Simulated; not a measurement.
# O6TaYBa2, PBE: a self-consistent calculation at fixed positions

Program: an electronic-structure code (development build), plane waves with its own PAW datasets. The cell is strained, with displaced atoms. It was generated, and needn't be a real material.

## Input

Lengths are in Å, energies in eV and positions fractional. Keys for the starting density, mixing and convergence are left out.

```yaml
crystal:
  lattice:
    - [0.04148, 5.934283, 0.02848]
    - [6.134731, 0.04148, -0.147797]
    - [3.192923, 2.967684, -4.346865]
  atoms:
    - { symbol: O, position: [0.248323, 0.221021, 0.017542] }
    - { symbol: O, position: [0.228931, 0.699787, 0.012653] }
    - { symbol: O, position: [0.758234, 0.801521, 0.983588] }
    - { symbol: O, position: [0.790878, 0.296497, 0.96204] }
    - { symbol: Ta, position: [0.50993, 0.495964, 0.018882] }
    - { symbol: O, position: [0.256424, 0.267387, 0.473519] }
    - { symbol: O, position: [0.722369, 0.726006, 0.580558] }
    - { symbol: "Y", position: [0.054551, 0.986619, 0.980896] }
    - { symbol: Ba, position: [0.712566, 0.209924, 0.576181] }
    - { symbol: Ba, position: [0.253453, 0.714897, 0.478178] }
kpoints:
  mp_grid: { grid: [4, 4, 4], shift: [0.0, 0.0, 0.5] }
magnetization:
  spin_polarized: false
scf:
  occupations: { method: fermi_dirac }
  lower_state_search: "off"
hamiltonian:
  pseudopotentials: { kind: paw }
  xc: pbe
basis:
  ecutwfc: 420
```

## Result

- Free energy: -29098.7246 eV per cell, -2909.8725 eV per atom (its zero depends on the PAW datasets)
- Energy extrapolated to zero smearing: -29098.7246 eV per cell
- Valence electrons: 80
- k-points at the start of the run: 32
- Spin: not polarised

Electrons near each atom are the smooth valence density's integral over a sphere (radii in Å: O 0.95, Ta 1.40, Y 1.40, Ba 1.40). The spheres may overlap, only waves up to 11 Å⁻¹ are summed, and the values aren't ionic charges.

| Atom | Electrons |
|---|---|
| O 1 | 5.69 |
| O 2 | 5.76 |
| O 3 | 5.69 |
| O 4 | 5.65 |
| Ta 5 | 11.59 |
| O 6 | 5.75 |
| O 7 | 5.72 |
| Y 8 | 9.54 |
| Ba 9 | 7.39 |
| Ba 10 | 7.38 |

Long-wave Fourier components of the smooth valence density, as the integral over the cell of the density times exp(-iG·r), in electrons:

| h k l | d, Å | Re | Im |
|---|---|---|---|
| 0 1 1 | 5.103 | -0.20 | 2.79 |
| 1 0 0 | 4.901 | -2.30 | -2.44 |
| 0 1 0 | 4.874 | -3.35 | 0.18 |
| 1 0 1 | 4.855 | -6.78 | 0.39 |
| 1 1 1 | 4.293 | 15.1 | -3.89 |
| 0 0 1 | 4.283 | 16.7 | 4.20 |
| 1 -1 0 | 4.233 | 14.8 | -0.51 |
| 1 -1 -1 | 3.074 | 9.20 | -2.42 |
| 1 1 2 | 3.074 | 9.91 | 2.16 |
| 0 2 1 | 3.064 | 10.7 | 2.32 |
| 1 1 0 | 2.993 | 8.37 | 0.28 |
| 2 0 1 | 2.967 | 8.43 | -3.59 |
| 1 -1 1 | 2.951 | 8.89 | -3.41 |
| 1 2 2 | 2.638 | -11.9 | 1.73 |

This state isn't known to be the ground state.
